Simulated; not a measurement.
# Re4Ni4Si4, r2SCAN +U: a self-consistent calculation at fixed positions

Program: an electronic-structure code (development build), plane waves with its own PAW datasets. The cell is a known structure type with other elements put in, then strained and with its atoms displaced. It was generated, and needn't be a real material.

## Input

Lengths are in Å, energies in eV and positions fractional. Keys for the starting density, mixing and convergence are left out.

```yaml
crystal:
  lattice:
    - [6.098439, 0.138756, -0.04349]
    - [0.079131, 3.532546, 0.041464]
    - [-0.050466, 0.08437, 6.75083]
  atoms:
    - { symbol: Re, position: [0.032085, 0.296702, 0.196778] }
    - { symbol: Re, position: [0.454045, 0.708346, 0.672897] }
    - { symbol: Re, position: [0.515326, 0.287648, 0.316598] }
    - { symbol: Re, position: [0.974539, 0.807289, 0.824701] }
    - { symbol: Ni, position: [0.11956, 0.180563, 0.58307] }
    - { symbol: Ni, position: [0.33042, 0.73359, 0.081306] }
    - { symbol: Ni, position: [0.638259, 0.237201, 0.961847] }
    - { symbol: Ni, position: [0.909504, 0.722834, 0.448448] }
    - { symbol: Si, position: [0.753865, 0.328748, 0.60796] }
    - { symbol: Si, position: [0.780053, 0.746595, 0.133984] }
    - { symbol: Si, position: [0.259911, 0.282628, 0.909289] }
    - { symbol: Si, position: [0.214085, 0.785639, 0.360289] }
kpoints:
  mp_grid: { grid: [3, 5, 3], shift: [0.5, 0.5, 0.0] }
magnetization:
  spin_polarized: false
scf:
  occupations: { method: fermi_dirac, width: 0.0176 }
  lower_state_search: "off"
hamiltonian:
  pseudopotentials: { kind: paw }
  xc: r2scan
  hubbard:
    projectors: all-electron-ortho-atomic
    sites:
      - { species: Ni, l: d, u_eff: 4.83 }
      - { species: Re, l: d, u_eff: 2.97 }
basis:
  ecutwfc: 500
```

## Result

- Free energy: -69435.9970 eV per cell, -5786.3331 eV per atom (its zero depends on the PAW datasets)
- Energy extrapolated to zero smearing: -69435.9928 eV per cell
- Valence electrons: 148
- k-points at the start of the run: 23
- Spin: not polarised

Electrons near each atom are the smooth valence density's integral over a sphere (radii in Å: Re 1.40, Ni 1.38, Si 1.40). The spheres may overlap, only waves up to 11 Å⁻¹ are summed, and the values aren't ionic charges.

| Atom | Electrons |
|---|---|
| Re 1 | 14.37 |
| Re 2 | 13.75 |
| Re 3 | 13.79 |
| Re 4 | 13.90 |
| Ni 5 | 18.69 |
| Ni 6 | 18.81 |
| Ni 7 | 18.29 |
| Ni 8 | 18.97 |
| Si 9 | 4.45 |
| Si 10 | 4.44 |
| Si 11 | 4.46 |
| Si 12 | 5.23 |

Eigenvalues of the Hubbard occupation matrices (for one spin):

- Re 1 5d: 0.55 0.60 0.61 0.71 0.78
- Re 2 5d: 0.50 0.54 0.63 0.71 0.76
- Re 3 5d: 0.46 0.58 0.61 0.71 0.75
- Re 4 5d: 0.50 0.58 0.58 0.71 0.76
- Ni 5 3d: 0.84 0.88 0.89 0.93 0.95
- Ni 6 3d: 0.86 0.89 0.91 0.91 0.94
- Ni 7 3d: 0.86 0.87 0.90 0.93 0.95
- Ni 8 3d: 0.85 0.89 0.92 0.93 0.94

Long-wave Fourier components of the smooth valence density, as its integral over the cell times exp(-iG·r), in electrons:

| h k l | d, Å | Re | Im |
|---|---|---|---|
| 0 0 1 | 6.749 | -0.43 | -3.40 |
| 1 0 0 | 6.093 | 8.72 | -7.22 |
| 1 0 -1 | 4.558 | -19.3 | -0.90 |
| 1 0 1 | 4.488 | -22.8 | 3.48 |
| 0 1 0 | 3.529 | -1.68 | 1.06 |
| 0 0 2 | 3.374 | 15.5 | -8.60 |
| 0 1 1 | 3.159 | -6.74 | 5.84 |
| 1 1 0 | 3.116 | 13.9 | 2.98 |
| 0 1 -1 | 3.096 | 5.40 | -12.1 |
| 2 0 0 | 3.047 | 23.8 | -0.83 |
| 1 -1 0 | 2.995 | 0.12 | -7.59 |
| 1 0 -2 | 2.971 | 29.7 | 3.62 |
| 1 0 2 | 2.933 | -26.4 | 7.14 |
| 1 1 1 | 2.844 | 30.2 | 11.5 |

This state isn't known to be the ground state.
